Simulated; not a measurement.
# Na6Co2S8, r2SCAN: a self-consistent calculation at fixed positions

Program: an electronic-structure code (development build), plane waves with its own PAW datasets. The cell is a known structure type with other elements put in, at an estimated volume. It was generated, and needn't be a real material.

## Input

Lengths are in Å, energies in eV and positions fractional. Keys for the starting density, mixing and convergence are left out.

```yaml
crystal:
  lattice:
    - [6.922929, 0.0, 0.0]
    - [0.0, 6.922929, 0.0]
    - [0.0, 0.0, 7.046789]
  atoms:
    - { symbol: Na, position: [0.0, 0.5, 0.4281] }
    - { symbol: Na, position: [0.5, 0.0, 0.5719] }
    - { symbol: Na, position: [0.5, 0.0, 0.0719] }
    - { symbol: Na, position: [0.0, 0.5, 0.9281] }
    - { symbol: Na, position: [0.0, 0.0, 0.0] }
    - { symbol: Na, position: [0.5, 0.5, 0.5] }
    - { symbol: Co, position: [0.0, 0.0, 0.5] }
    - { symbol: Co, position: [0.5, 0.5, 0.0] }
    - { symbol: S, position: [0.31409, 0.34547, 0.16605] }
    - { symbol: S, position: [0.34547, 0.68591, 0.83395] }
    - { symbol: S, position: [0.68591, 0.65453, 0.16605] }
    - { symbol: S, position: [0.65453, 0.31409, 0.83395] }
    - { symbol: S, position: [0.81409, 0.15453, 0.33395] }
    - { symbol: S, position: [0.84547, 0.81409, 0.66605] }
    - { symbol: S, position: [0.18591, 0.84547, 0.33395] }
    - { symbol: S, position: [0.15453, 0.18591, 0.66605] }
kpoints:
  mp_grid: { grid: [3, 3, 3], shift: [0.0, 0.0, 0.5] }
magnetization:
  spin_polarized: false
scf:
  occupations: { method: gaussian, width: 0.1414 }
  lower_state_search: "off"
hamiltonian:
  pseudopotentials: { kind: paw }
  xc: r2scan
basis:
  ecutwfc: 500
```

## Result

- Free energy: -26452.9968 eV per cell, -1653.3123 eV per atom (its zero depends on the PAW datasets)
- Energy extrapolated to zero smearing: -26452.9968 eV per cell
- Valence electrons: 136
- k-points at the start of the run: 6
- Spin: not polarised

Electrons near each atom are the smooth valence density's integral over a sphere (radii in Å: Na 1.40, Co 1.39, S 1.32). The spheres may overlap, only waves up to 11 Å⁻¹ are summed, and the values aren't ionic charges.

| Atom | Electrons |
|---|---|
| Na 1 | 8.25 |
| Na 2 | 8.25 |
| Na 3 | 8.25 |
| Na 4 | 8.25 |
| Na 5 | 8.21 |
| Na 6 | 8.21 |
| Co 7 | 17.70 |
| Co 8 | 17.70 |
| S 9 | 5.40 |
| S 10 | 5.40 |
| S 11 | 5.40 |
| S 12 | 5.40 |
| S 13 | 5.40 |
| S 14 | 5.40 |
| S 15 | 5.40 |
| S 16 | 5.40 |

Long-wave Fourier components of the smooth valence density, as its integral over the cell times exp(-iG·r), in electrons:

| h k l | d, Å | Re | Im |
|---|---|---|---|
| 0 1 1 | 4.939 | -23.0 | 0.00 |
| 0 1 -1 | 4.939 | -23.0 | 0.00 |
| 1 0 1 | 4.939 | -23.0 | 0.00 |
| 1 0 -1 | 4.939 | -23.0 | 0.00 |
| 1 1 0 | 4.895 | 22.2 | 0.00 |
| 1 -1 0 | 4.895 | 22.2 | 0.00 |
| 0 0 2 | 3.523 | 45.1 | 0.00 |
| 0 2 0 | 3.462 | 54.9 | 0.00 |
| 2 0 0 | 3.462 | 54.9 | 0.00 |
| 0 1 2 | 3.140 | 0.00 | -19.6 |
| 0 1 -2 | 3.140 | 0.00 | 19.6 |
| 1 0 2 | 3.140 | 0.00 | 19.6 |
| 1 0 -2 | 3.140 | 0.00 | -19.6 |
| 0 2 1 | 3.107 | 0.00 | -3.22 |

This state isn't known to be the ground state.
